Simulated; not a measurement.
# Mn2Ta2N2, PBE with spin-orbit coupling: a self-consistent calculation at fixed positions

Program: an electronic-structure code (development build), plane waves with its own PAW datasets. The cell is a known structure type with other elements put in, at an estimated volume. It was generated, and needn't be a real material.

## Input

Lengths are in Å, energies in eV and positions fractional. Keys for the starting density, mixing and convergence are left out.

```yaml
crystal:
  lattice:
    - [3.00927, 0.0, 0.0]
    - [0.0, 3.00927, 0.0]
    - [0.0, 0.0, 7.618405]
  atoms:
    - { symbol: Mn, position: [0.0, 0.5, 0.9], spin: 4.5, spin_axis: [0.0, 0.0, 1.0] }
    - { symbol: Mn, position: [0.5, 0.0, 0.1], spin: -4.5, spin_axis: [0.0, 0.0, 1.0] }
    - { symbol: Ta, position: [0.0, 0.5, 0.335] }
    - { symbol: Ta, position: [0.5, 0.0, 0.665] }
    - { symbol: "N", position: [0.0, 0.5, 0.617] }
    - { symbol: "N", position: [0.5, 0.0, 0.383] }
kpoints:
  mp_grid: { grid: [6, 6, 3], shift: [0.5, 0.5, 0.5] }
magnetization:
  noncollinear: true
  spin_orbit: true
scf:
  occupations: { method: cold, width: 0.0442 }
hamiltonian:
  pseudopotentials: { kind: paw_fr }
  xc: pbe
total_charge: 2
basis:
  ecutwfc: 420
```

## Result

- Free energy: -28517.0407 eV per cell, -4752.8401 eV per atom (its zero depends on the PAW datasets)
- Energy extrapolated to zero smearing: -28517.0418 eV per cell
- Valence electrons: 64
- k-points at the start of the run: 15
- Spin: spinor wavefunctions
- Total spin moment of the cell: about (0.0, 0.0, 0.0) μB

Electrons near each atom are the smooth valence density's integral over a sphere (radii in Å: Mn 1.40, Ta 1.40, N 1.02). The spheres may overlap, only waves up to 11 Å⁻¹ are summed, and the values aren't ionic charges. The spin moments are the program's own, under a smooth weight round each atom that overlaps its neighbours', so an atom can show some of a neighbour's spin and they needn't add up to the total.

| Atom | Electrons | Spin moment (x, y, z), μB |
|---|---|---|
| Mn 1 | 14.33 | 0.00, 0.00, 2.43 |
| Mn 2 | 14.33 | 0.00, 0.00, -2.43 |
| Ta 3 | 11.27 | 0.00, 0.00, 0.12 |
| Ta 4 | 11.27 | 0.00, 0.00, -0.12 |
| N 5 | 5.05 | 0.00, 0.00, 0.01 |
| N 6 | 5.05 | 0.00, 0.00, -0.01 |

Long-wave Fourier components of the smooth valence density, as its integral over the cell times exp(-iG·r), in electrons:

| h k l | d, Å | Re | Im |
|---|---|---|---|
| 0 0 1 | 7.618 | 4.10 | 0.00 |
| 0 0 2 | 3.809 | 0.13 | 0.00 |
| 0 1 1 | 2.799 | 0.00 | -5.61 |
| 0 1 -1 | 2.799 | 0.00 | 5.61 |
| 1 0 1 | 2.799 | 0.00 | 5.61 |
| 1 0 -1 | 2.799 | 0.00 | -5.61 |
| 0 0 3 | 2.539 | 8.05 | 0.00 |
| 0 1 2 | 2.361 | 0.00 | -19.3 |
| 0 1 -2 | 2.361 | 0.00 | 19.3 |
| 1 0 2 | 2.361 | 0.00 | 19.3 |
| 1 0 -2 | 2.361 | 0.00 | -19.3 |
| 1 1 0 | 2.128 | -28.0 | 0.00 |
| 1 -1 0 | 2.128 | -28.0 | 0.00 |
| 1 1 1 | 2.049 | -5.34 | 0.00 |

This state isn't known to be the ground state.
